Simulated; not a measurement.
# H2F4Dy2, PBE +U: a self-consistent calculation at fixed positions

Program: an electronic-structure code (development build), plane waves with its own PAW datasets. The cell is a known structure type with other elements put in, at an estimated volume. It was generated, and needn't be a real material.

## Input

Lengths are in Å, energies in eV and positions fractional. Keys for the starting density, mixing and convergence are left out.

```yaml
crystal:
  lattice:
    - [0.0, 6.24258166, 0.0]
    - [3.60415976, 0.0, 0.0]
    - [0.0, -2.08085688, 4.75505148]
  atoms:
    - { symbol: H, position: [0.0, 0.5, 0.5] }
    - { symbol: H, position: [0.5, 0.0, 0.5] }
    - { symbol: F, position: [0.4176, 0.0, 0.2528] }
    - { symbol: F, position: [0.9176, 0.5, 0.2528] }
    - { symbol: F, position: [0.0824, 0.5, 0.7472] }
    - { symbol: F, position: [0.5824, 0.0, 0.7472] }
    - { symbol: Dy, position: [0.0, 0.0, 0.0] }
    - { symbol: Dy, position: [0.5, 0.5, 0.0] }
kpoints:
  mp_grid: { grid: [3, 5, 4], shift: [0.5, 0.0, 0.0] }
magnetization:
  spin_polarized: true
scf:
  occupations: { method: gaussian, width: 0.1889 }
hamiltonian:
  pseudopotentials: { kind: paw }
  xc: pbe
  hubbard:
    projectors: all-electron-ortho-atomic
    sites: [{ species: Dy, l: f, u_eff: 2.26 }]
basis:
  ecutwfc: 420
```

## Result

- Free energy: -24477.8792 eV per cell, -3059.7349 eV per atom (its zero depends on the PAW datasets)
- Energy extrapolated to zero smearing: -24477.8519 eV per cell
- Valence electrons: 70
- k-points at the start of the run: 21
- Spin: collinear
- Total spin moment of the cell: about 9.0 μB

Electrons near each atom are the smooth valence density's integral over a sphere (radii in Å: H 0.66, F 0.96, Dy 1.40). The spheres may overlap, only waves up to 11 Å⁻¹ are summed, and the values aren't ionic charges. The spin moments are the program's own, from other spheres that don't overlap.

| Atom | Electrons | Spin moment, μB |
|---|---|---|
| H 1 | 0.80 | 0.00 |
| H 2 | 0.80 | 0.00 |
| F 3 | 6.79 | 0.01 |
| F 4 | 6.79 | 0.01 |
| F 5 | 6.79 | 0.01 |
| F 6 | 6.79 | 0.01 |
| Dy 7 | 18.04 | 4.09 |
| Dy 8 | 18.04 | 4.09 |

Long-wave Fourier components of the smooth valence density, as its integral over the cell times exp(-iG·r), in electrons:

| h k l | d, Å | Re | Im |
|---|---|---|---|
| 0 0 1 | 4.755 | 30.4 | 0.00 |
| 1 1 0 | 3.049 | 5.93 | 0.00 |
| 1 -1 0 | 3.049 | 5.93 | 0.00 |
| 2 0 -1 | 3.049 | 5.94 | 0.00 |
| 1 1 -1 | 2.860 | 36.4 | 0.00 |
| 1 -1 -1 | 2.860 | 36.4 | 0.00 |
| 2 0 0 | 2.860 | 36.4 | 0.00 |
| 0 0 2 | 2.377 | 3.16 | 0.00 |
| 1 1 1 | 2.349 | 12.9 | 0.00 |
| 1 -1 1 | 2.349 | 12.9 | 0.00 |
| 2 0 -2 | 2.349 | 12.9 | 0.00 |
| 2 0 1 | 2.106 | 32.5 | 0.00 |
| 1 1 -2 | 2.106 | 32.5 | 0.00 |
| 1 -1 -2 | 2.106 | 32.5 | 0.00 |

This state isn't known to be the ground state. An open f shell has many self-consistent states, and a run often ends in a higher one.
